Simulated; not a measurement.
# Ga2Ni6Hf6, PBE +U: a self-consistent calculation at fixed positions

Program: an electronic-structure code (development build), plane waves with its own PAW datasets. The cell is a known structure type with other elements put in, then strained and with its atoms displaced. It was generated, and needn't be a real material.

## Input

Lengths are in Å, energies in eV and positions fractional. Keys for the starting density, mixing and convergence are left out.

```yaml
crystal:
  lattice:
    - [3.837888, -0.023095, -0.013569]
    - [1.947432, -4.671098, -0.067737]
    - [0.043079, -0.156874, -12.204279]
  atoms:
    - { symbol: Ga, position: [0.012408, 0.996285, 0.99649] }
    - { symbol: Ga, position: [0.000739, 0.004566, 0.500168] }
    - { symbol: Ni, position: [0.697878, 0.618483, 0.748176] }
    - { symbol: Ni, position: [0.308328, 0.37454, 0.250963] }
    - { symbol: Hf, position: [0.990878, 0.997647, 0.748955] }
    - { symbol: Hf, position: [0.009922, 0.994413, 0.248413] }
    - { symbol: Ni, position: [0.572357, 0.856674, 0.909558] }
    - { symbol: Ni, position: [0.417319, 0.142061, 0.411783] }
    - { symbol: Ni, position: [0.427379, 0.146086, 0.08858] }
    - { symbol: Ni, position: [0.571007, 0.858593, 0.583263] }
    - { symbol: Hf, position: [0.280511, 0.429576, 0.895208] }
    - { symbol: Hf, position: [0.695505, 0.577273, 0.396495] }
    - { symbol: Hf, position: [0.704292, 0.575175, 0.10463] }
    - { symbol: Hf, position: [0.282028, 0.419592, 0.606142] }
kpoints:
  mp_grid: { grid: [5, 4, 2], shift: [0.0, 0.0, 0.0] }
magnetization:
  spin_polarized: false
scf:
  occupations: { method: fermi_dirac, width: 0.032 }
  lower_state_search: "off"
hamiltonian:
  pseudopotentials: { kind: paw }
  xc: pbe
  hubbard:
    projectors: all-electron-ortho-atomic
    sites: [{ species: Ni, l: d, u: 2.43, j: 0.91 }]
basis:
  ecutwfc: 420
```

## Result

- Free energy: -136933.4761 eV per cell, -9780.9626 eV per atom (its zero depends on the PAW datasets)
- Energy extrapolated to zero smearing: -136933.4509 eV per cell
- Valence electrons: 290
- k-points at the start of the run: 22
- Spin: not polarised

Electrons near each atom are the smooth valence density's integral over a sphere (radii in Å: Ga 1.40, Ni 1.38, Hf 1.40). The spheres may overlap, only waves up to 11 Å⁻¹ are summed, and the values aren't ionic charges.

| Atom | Electrons |
|---|---|
| Ga 1 | 12.62 |
| Ga 2 | 12.72 |
| Ni 3 | 18.08 |
| Ni 4 | 18.11 |
| Hf 5 | 24.00 |
| Hf 6 | 23.99 |
| Ni 7 | 18.22 |
| Ni 8 | 18.27 |
| Ni 9 | 18.18 |
| Ni 10 | 18.25 |
| Hf 11 | 23.98 |
| Hf 12 | 23.98 |
| Hf 13 | 23.98 |
| Hf 14 | 23.98 |

Eigenvalues of the Hubbard occupation matrices (for one spin):

- Ni 3 3d: 0.85 0.86 0.89 0.90 0.91
- Ni 4 3d: 0.86 0.86 0.89 0.90 0.91
- Ni 7 3d: 0.85 0.89 0.89 0.90 0.91
- Ni 8 3d: 0.85 0.89 0.89 0.90 0.91
- Ni 9 3d: 0.85 0.89 0.89 0.90 0.91
- Ni 10 3d: 0.85 0.88 0.89 0.90 0.91

Long-wave Fourier components of the smooth valence density, as its integral over the cell times exp(-iG·r), in electrons:

| h k l | d, Å | Re | Im |
|---|---|---|---|
| 0 0 1 | 12.201 | -0.64 | 0.35 |
| 0 0 2 | 6.101 | -2.80 | 0.02 |
| 0 1 0 | 4.658 | 5.09 | 0.51 |
| 0 1 1 | 4.390 | -24.3 | 0.23 |
| 0 1 -1 | 4.315 | 22.4 | 1.33 |
| 0 0 3 | 4.067 | -1.54 | 0.31 |
| 0 1 2 | 3.749 | -0.11 | 0.23 |
| 0 1 -2 | 3.657 | 3.52 | -0.02 |
| 1 1 0 | 3.563 | -24.0 | -1.74 |
| 1 0 0 | 3.534 | -23.6 | -2.86 |
| 1 1 1 | 3.436 | -6.56 | -0.54 |
| 1 1 -1 | 3.406 | 8.62 | 3.42 |
| 1 0 -1 | 3.397 | -0.18 | -3.40 |
| 1 0 1 | 3.391 | 2.27 | 3.16 |

This state isn't known to be the ground state.
